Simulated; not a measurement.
# La2Fe2S4, PBEsol: a self-consistent calculation at fixed positions

Program: an electronic-structure code (development build), plane waves with its own PAW datasets. The cell is a known structure type with other elements put in, at an estimated volume. It was generated, and needn't be a real material.

## Input

Lengths are in Å, energies in eV and positions fractional. Keys for the starting density, mixing and convergence are left out.

```yaml
crystal:
  lattice:
    - [0.0, 5.484609, 0.0]
    - [6.020698, -2.742304, 0.0]
    - [2.828182, 2.742304, -6.288568]
  atoms:
    - { symbol: La, position: [0.034, 0.709, 0.641] }
    - { symbol: La, position: [0.966, 0.291, 0.359] }
    - { symbol: Fe, position: [0.254, 0.0, 0.0] }
    - { symbol: Fe, position: [0.746, 0.0, 0.0] }
    - { symbol: S, position: [0.259, 0.219, 0.701] }
    - { symbol: S, position: [0.741, 0.781, 0.299] }
    - { symbol: S, position: [0.416, 0.74, 0.908] }
    - { symbol: S, position: [0.584, 0.26, 0.092] }
kpoints:
  mp_grid: { grid: [4, 4, 3], shift: [0.0, 0.0, 0.0] }
magnetization:
  spin_polarized: false
scf:
  occupations: { method: fermi_dirac }
  lower_state_search: "off"
hamiltonian:
  pseudopotentials: { kind: paw }
  xc: pbesol
basis:
  ecutwfc: 420
```

## Result

- Free energy: -24765.1062 eV per cell, -3095.6383 eV per atom (its zero depends on the PAW datasets)
- Energy extrapolated to zero smearing: -24764.8893 eV per cell
- Valence electrons: 78
- k-points at the start of the run: 26
- Spin: not polarised

Electrons near each atom are the smooth valence density's integral over a sphere (radii in Å: La 1.40, Fe 1.40, S 1.32). The spheres may overlap, only waves up to 11 Å⁻¹ are summed, and the values aren't ionic charges.

| Atom | Electrons |
|---|---|
| La 1 | 8.05 |
| La 2 | 8.05 |
| Fe 3 | 15.64 |
| Fe 4 | 15.64 |
| S 5 | 5.20 |
| S 6 | 5.20 |
| S 7 | 5.27 |
| S 8 | 5.27 |

Long-wave Fourier components of the smooth valence density, as its integral over the cell times exp(-iG·r), in electrons:

| h k l | d, Å | Re | Im |
|---|---|---|---|
| 0 0 1 | 6.289 | 24.3 | 0.00 |
| 0 1 0 | 5.491 | 25.9 | 0.00 |
| 0 1 1 | 5.369 | 22.2 | 0.00 |
| 1 0 1 | 4.884 | -2.37 | 0.00 |
| 1 -1 0 | 4.884 | -2.37 | 0.00 |
| 1 0 0 | 4.311 | 4.08 | 0.00 |
| 1 -1 1 | 4.311 | 4.08 | 0.00 |
| 1 0 2 | 3.522 | -7.50 | 0.00 |
| 1 -1 -1 | 3.522 | -7.50 | 0.00 |
| 0 1 -1 | 3.488 | 30.3 | 0.00 |
| 0 1 2 | 3.394 | 23.3 | 0.00 |
| 1 1 1 | 3.221 | 0.71 | 0.00 |
| 1 -2 0 | 3.221 | 0.71 | 0.00 |
| 0 0 2 | 3.144 | 19.3 | 0.00 |

This state isn't known to be the ground state.
